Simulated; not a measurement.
# Ge2Co2As2F2, PBE +U: a self-consistent calculation at fixed positions

Program: an electronic-structure code (development build), plane waves with its own PAW datasets. The cell is a known structure type with other elements put in, then strained and with its atoms displaced. It was generated, and needn't be a real material.

## Input

Lengths are in Å, energies in eV and positions fractional. Keys for the starting density, mixing and convergence are left out.

```yaml
crystal:
  lattice:
    - [3.748732, -0.07967, 0.007855]
    - [-0.07967, 3.738216, -0.017503]
    - [0.016376, -0.036489, 7.891246]
  atoms:
    - { symbol: Ge, position: [0.229676, 0.223288, 0.134277] }
    - { symbol: Ge, position: [0.754228, 0.738144, 0.861478] }
    - { symbol: Co, position: [0.763346, 0.247934, 0.508191] }
    - { symbol: Co, position: [0.232877, 0.754627, 0.485802] }
    - { symbol: As, position: [0.25389, 0.219144, 0.65063] }
    - { symbol: As, position: [0.732108, 0.718794, 0.335737] }
    - { symbol: F, position: [0.744517, 0.260516, 0.983241] }
    - { symbol: F, position: [0.243826, 0.70115, 0.992049] }
kpoints:
  mp_grid: { grid: [5, 5, 3], shift: [0.0, 0.0, 0.0] }
magnetization:
  spin_polarized: true
scf:
  occupations: { method: fermi_dirac }
hamiltonian:
  pseudopotentials: { kind: paw }
  xc: pbe
  hubbard:
    projectors: all-electron-ortho-atomic
    sites: [{ species: Co, l: d, u_eff: 1.19 }]
basis:
  ecutwfc: 420
```

## Result

- Free energy: -30167.1262 eV per cell, -3770.8908 eV per atom (its zero depends on the PAW datasets)
- Energy extrapolated to zero smearing: -30167.0662 eV per cell
- Valence electrons: 106
- k-points at the start of the run: 38
- Spin: collinear
- Total spin moment of the cell: about -0.9 μB

Electrons near each atom are the smooth valence density's integral over a sphere (radii in Å: Ge 1.40, Co 1.39, As 1.40, F 0.96). The spheres may overlap, only waves up to 11 Å⁻¹ are summed, and the values aren't ionic charges. The spin moments are the program's own, from other spheres that don't overlap.

| Atom | Electrons | Spin moment, μB |
|---|---|---|
| Ge 1 | 12.57 | -0.01 |
| Ge 2 | 12.70 | 0.00 |
| Co 3 | 17.35 | -0.42 |
| Co 4 | 17.37 | -0.41 |
| As 5 | 14.71 | 0.00 |
| As 6 | 14.54 | 0.00 |
| F 7 | 6.77 | 0.00 |
| F 8 | 6.77 | 0.00 |

Long-wave Fourier components of the smooth valence density, as its integral over the cell times exp(-iG·r), in electrons:

| h k l | d, Å | Re | Im |
|---|---|---|---|
| 0 0 1 | 7.891 | -17.3 | 0.00 |
| 0 0 2 | 3.946 | 27.3 | 2.00 |
| 1 0 0 | 3.746 | 2.76 | 0.05 |
| 0 1 0 | 3.736 | -0.60 | -0.15 |
| 1 0 1 | 3.389 | -0.27 | 0.56 |
| 0 1 -1 | 3.388 | -6.81 | -1.05 |
| 1 0 -1 | 3.379 | -1.20 | 0.58 |
| 0 1 1 | 3.364 | 2.49 | 1.93 |
| 0 1 -2 | 2.725 | 36.2 | 3.45 |
| 1 0 2 | 2.722 | -29.4 | -3.39 |
| 1 0 -2 | 2.711 | 34.7 | -0.38 |
| 1 -1 0 | 2.703 | 2.68 | -3.73 |
| 0 1 2 | 2.700 | -38.3 | -7.84 |
| 0 0 3 | 2.630 | -10.3 | 2.72 |

This state isn't known to be the ground state.
